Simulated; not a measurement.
# S8Er4Cu4, PBE: a self-consistent calculation at fixed positions

Program: an electronic-structure code (development build), plane waves with its own PAW datasets. The cell is a known structure type with other elements put in, then strained and with its atoms displaced. It was generated, and needn't be a real material.

## Input

Lengths are in Å, energies in eV and positions fractional. Keys for the starting density, mixing and convergence are left out.

```yaml
crystal:
  lattice:
    - [13.151843, 0.16337, -0.246583]
    - [0.048428, 3.681706, -0.049441]
    - [-0.115242, -0.07795, 6.282261]
  atoms:
    - { symbol: S, position: [0.275816, 0.319922, 0.249372] }
    - { symbol: S, position: [0.20419, 0.746315, 0.739105] }
    - { symbol: S, position: [0.801319, 0.250412, 0.309002] }
    - { symbol: S, position: [0.704225, 0.763777, 0.754348] }
    - { symbol: S, position: [0.457689, 0.246368, 0.734867] }
    - { symbol: S, position: [0.028297, 0.696605, 0.229496] }
    - { symbol: S, position: [0.954397, 0.313034, 0.765131] }
    - { symbol: S, position: [0.524745, 0.734952, 0.215944] }
    - { symbol: Er, position: [0.149436, 0.252612, 0.522292] }
    - { symbol: Er, position: [0.375179, 0.767139, 0.983318] }
    - { symbol: Er, position: [0.640133, 0.29197, 0.975691] }
    - { symbol: Er, position: [0.867874, 0.780745, 0.480734] }
    - { symbol: Cu, position: [0.444946, 0.224248, 0.371123] }
    - { symbol: Cu, position: [0.058438, 0.747106, 0.907742] }
    - { symbol: Cu, position: [0.949563, 0.255214, 0.092055] }
    - { symbol: Cu, position: [0.55762, 0.780327, 0.61247] }
kpoints:
  mp_grid: { grid: [2, 5, 3], shift: [0.5, 0.0, 0.5] }
magnetization:
  spin_polarized: false
scf:
  occupations: { method: fermi_dirac }
  lower_state_search: "off"
hamiltonian:
  pseudopotentials: { kind: paw }
  xc: pbe
basis:
  ecutwfc: 420
```

## Result

- Free energy: -82076.9049 eV per cell, -5129.8066 eV per atom (its zero depends on the PAW datasets)
- Energy extrapolated to zero smearing: -82075.8330 eV per cell
- Valence electrons: 212
- k-points at the start of the run: 15
- Spin: not polarised

Electrons near each atom are the smooth valence density's integral over a sphere (radii in Å: S 1.32, Er 1.40, Cu 1.40). The spheres may overlap, only waves up to 11 Å⁻¹ are summed, and the values aren't ionic charges.

| Atom | Electrons |
|---|---|
| S 1 | 5.42 |
| S 2 | 5.69 |
| S 3 | 5.73 |
| S 4 | 5.68 |
| S 5 | 5.56 |
| S 6 | 5.72 |
| S 7 | 5.59 |
| S 8 | 5.59 |
| Er 9 | 20.29 |
| Er 10 | 20.17 |
| Er 11 | 20.17 |
| Er 12 | 20.45 |
| Cu 13 | 18.77 |
| Cu 14 | 19.02 |
| Cu 15 | 19.15 |
| Cu 16 | 18.85 |

Long-wave Fourier components of the smooth valence density, as the integral over the cell of the density times exp(-iG·r), in electrons:

| h k l | d, Å | Re | Im |
|---|---|---|---|
| 1 0 0 | 13.142 | -0.71 | -0.94 |
| 2 0 0 | 6.571 | 43.8 | 0.54 |
| 0 0 1 | 6.277 | 3.62 | 4.51 |
| 1 0 -1 | 5.747 | 1.18 | 2.97 |
| 1 0 1 | 5.585 | 1.99 | -2.70 |
| 2 0 -1 | 4.624 | -23.5 | 1.70 |
| 2 0 1 | 4.458 | 42.5 | -5.12 |
| 3 0 0 | 4.381 | -3.75 | 1.43 |
| 0 1 0 | 3.680 | 0.98 | 0.55 |
| 3 0 -1 | 3.656 | 80.9 | -13.3 |
| 1 1 0 | 3.567 | -5.82 | -1.16 |
| 3 0 1 | 3.532 | 77.0 | -5.84 |
| 1 -1 0 | 3.521 | -3.18 | 0.62 |
| 4 0 0 | 3.285 | -33.4 | 13.7 |

This state isn't known to be the ground state. Spin polarisation was switched off, and a magnetic state may lie much lower.
